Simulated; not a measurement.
# Ce4Rh4Sb4, r2SCAN: a self-consistent calculation at fixed positions

Program: an electronic-structure code (development build), plane waves with its own PAW datasets. The cell is a slab in vacuum. It was generated, and needn't be a real material.

## Input

Lengths are in Å, energies in eV and positions fractional. Keys for the starting density, mixing and convergence are left out.

```yaml
crystal:
  lattice:
    - [8.807587, 0.0, 0.0]
    - [2.509543, 8.879484, 0.0]
    - [0.0, 0.0, 15.990268]
  atoms:
    - { symbol: Ce, position: [0.896793, 0.580049, 0.109063] }
    - { symbol: Ce, position: [0.263204, 0.015334, 0.203287] }
    - { symbol: Ce, position: [0.501052, 0.780611, 0.021383] }
    - { symbol: Ce, position: [0.868173, 0.174198, 0.129986] }
    - { symbol: Rh, position: [0.182703, 0.330752, 0.109547] }
    - { symbol: Rh, position: [0.104431, 0.847024, 0.088828] }
    - { symbol: Rh, position: [0.658741, 0.950269, 0.147743] }
    - { symbol: Rh, position: [0.565191, 0.491292, 0.125468] }
    - { symbol: Sb, position: [0.157457, 0.080289, 0.00232] }
    - { symbol: Sb, position: [0.253582, 0.563191, 0.033234] }
    - { symbol: Sb, position: [0.488579, 0.240731, 0.199986] }
    - { symbol: Sb, position: [0.566581, 0.70392, 0.218734] }
kpoints:
  mp_grid: { grid: [2, 2, 1], shift: [0.5, 0.5, 0.0] }
magnetization:
  spin_polarized: false
scf:
  occupations: { method: fermi_dirac }
  lower_state_search: "off"
hamiltonian:
  pseudopotentials: { kind: paw }
  xc: r2scan
basis:
  ecutwfc: 500
```

## Result

- Free energy: -78013.4196 eV per cell, -6501.1183 eV per atom (its zero depends on the PAW datasets)
- Energy extrapolated to zero smearing: -78012.8795 eV per cell
- Valence electrons: 176
- k-points at the start of the run: 2
- Spin: not polarised

Electrons near each atom are the smooth valence density's integral over a sphere (radii in Å: Ce 1.40, Rh 1.40, Sb 1.40). The spheres may overlap, only waves up to 11 Å⁻¹ are summed, and the values aren't ionic charges.

| Atom | Electrons |
|---|---|
| Ce 1 | 9.22 |
| Ce 2 | 9.27 |
| Ce 3 | 9.25 |
| Ce 4 | 9.22 |
| Rh 5 | 16.05 |
| Rh 6 | 16.07 |
| Rh 7 | 16.00 |
| Rh 8 | 16.15 |
| Sb 9 | 13.07 |
| Sb 10 | 13.07 |
| Sb 11 | 13.04 |
| Sb 12 | 13.18 |

Long-wave Fourier components of the smooth valence density, as the integral over the cell of the density times exp(-iG·r), in electrons:

| h k l | d, Å | Re | Im |
|---|---|---|---|
| 0 0 1 | 15.990 | 117 | -105 |
| 0 1 0 | 8.880 | 4.80 | 6.17 |
| 1 0 0 | 8.476 | -19.4 | -21.9 |
| 0 0 2 | 7.995 | 10.7 | -109 |
| 0 1 1 | 7.763 | -0.42 | 3.71 |
| 0 1 -1 | 7.763 | 0.66 | 9.23 |
| 1 0 1 | 7.489 | 3.80 | -0.28 |
| 1 0 -1 | 7.489 | -0.54 | -48.2 |
| 1 1 0 | 7.184 | 1.06 | -13.6 |
| 1 1 1 | 6.553 | 2.31 | -2.75 |
| 1 1 -1 | 6.553 | 9.46 | -12.3 |
| 0 1 2 | 5.941 | -6.58 | 13.4 |
| 0 1 -2 | 5.941 | -5.02 | 5.27 |
| 1 0 2 | 5.816 | 29.1 | -22.0 |

This state isn't known to be the ground state. Spin polarisation was switched off, and a magnetic state may lie much lower.
